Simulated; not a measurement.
# H2Hf, PBEsol: a self-consistent calculation at fixed positions

Program: an electronic-structure code (development build), plane waves with its own PAW datasets. The cell matches entry 2310961 of the Crystallography Open Database, at 1.031 times its volume per atom.

## Input

Lengths are in Å, energies in eV and positions fractional. Keys for the starting density, mixing and convergence are left out.

```yaml
crystal:
  lattice:
    - [-1.75668346, 1.75668346, 2.20267296]
    - [1.75668346, -1.75668346, 2.20267296]
    - [1.75668346, 1.75668346, -2.20267296]
  atoms:
    - { symbol: H, position: [0.75, 0.25, 0.5] }
    - { symbol: H, position: [0.25, 0.75, 0.5] }
    - { symbol: Hf, position: [0.0, 0.0, 0.0] }
kpoints:
  mp_grid: { grid: [7, 7, 7], shift: [0.0, 0.0, 0.0] }
magnetization:
  spin_polarized: false
scf:
  occupations: { method: fermi_dirac }
  lower_state_search: "off"
hamiltonian:
  pseudopotentials: { kind: paw }
  xc: pbesol
basis:
  ecutwfc: 420
```

## Result

- Free energy: -15630.9455 eV per cell, -5210.3152 eV per atom (its zero depends on the PAW datasets)
- Energy extrapolated to zero smearing: -15630.9346 eV per cell
- Valence electrons: 28
- k-points at the start of the run: 40
- Spin: not polarised

Electrons near each atom are the smooth valence density's integral over a sphere (radii in Å: H 0.66, Hf 1.40). The spheres may overlap, only waves up to 11 Å⁻¹ are summed, and the values aren't ionic charges.

| Atom | Electrons |
|---|---|
| H 1 | 0.71 |
| H 2 | 0.71 |
| Hf 3 | 24.09 |

Long-wave Fourier components of the smooth valence density, as its integral over the cell times exp(-iG·r), in electrons:

| h k l | d, Å | Re | Im |
|---|---|---|---|
| 0 1 0 | 2.747 | 16.3 | 0.00 |
| 0 1 -1 | 2.747 | 16.3 | 0.00 |
| 1 0 0 | 2.747 | 16.3 | 0.00 |
| 1 0 -1 | 2.747 | 16.3 | 0.00 |
| 0 0 1 | 2.484 | 14.0 | 0.00 |
| 1 -1 0 | 2.484 | 14.0 | 0.00 |
| 1 1 -1 | 2.203 | 12.5 | 0.00 |
| 1 -1 1 | 1.757 | 10.9 | 0.00 |
| 1 -1 -1 | 1.757 | 10.9 | 0.00 |
| 0 2 -1 | 1.648 | 9.96 | 0.00 |
| 1 1 -2 | 1.648 | 9.96 | 0.00 |
| 2 0 -1 | 1.648 | 9.96 | 0.00 |
| 1 1 0 | 1.648 | 9.96 | 0.00 |
| 1 0 -2 | 1.480 | 7.62 | 0.00 |

This state isn't known to be the ground state.
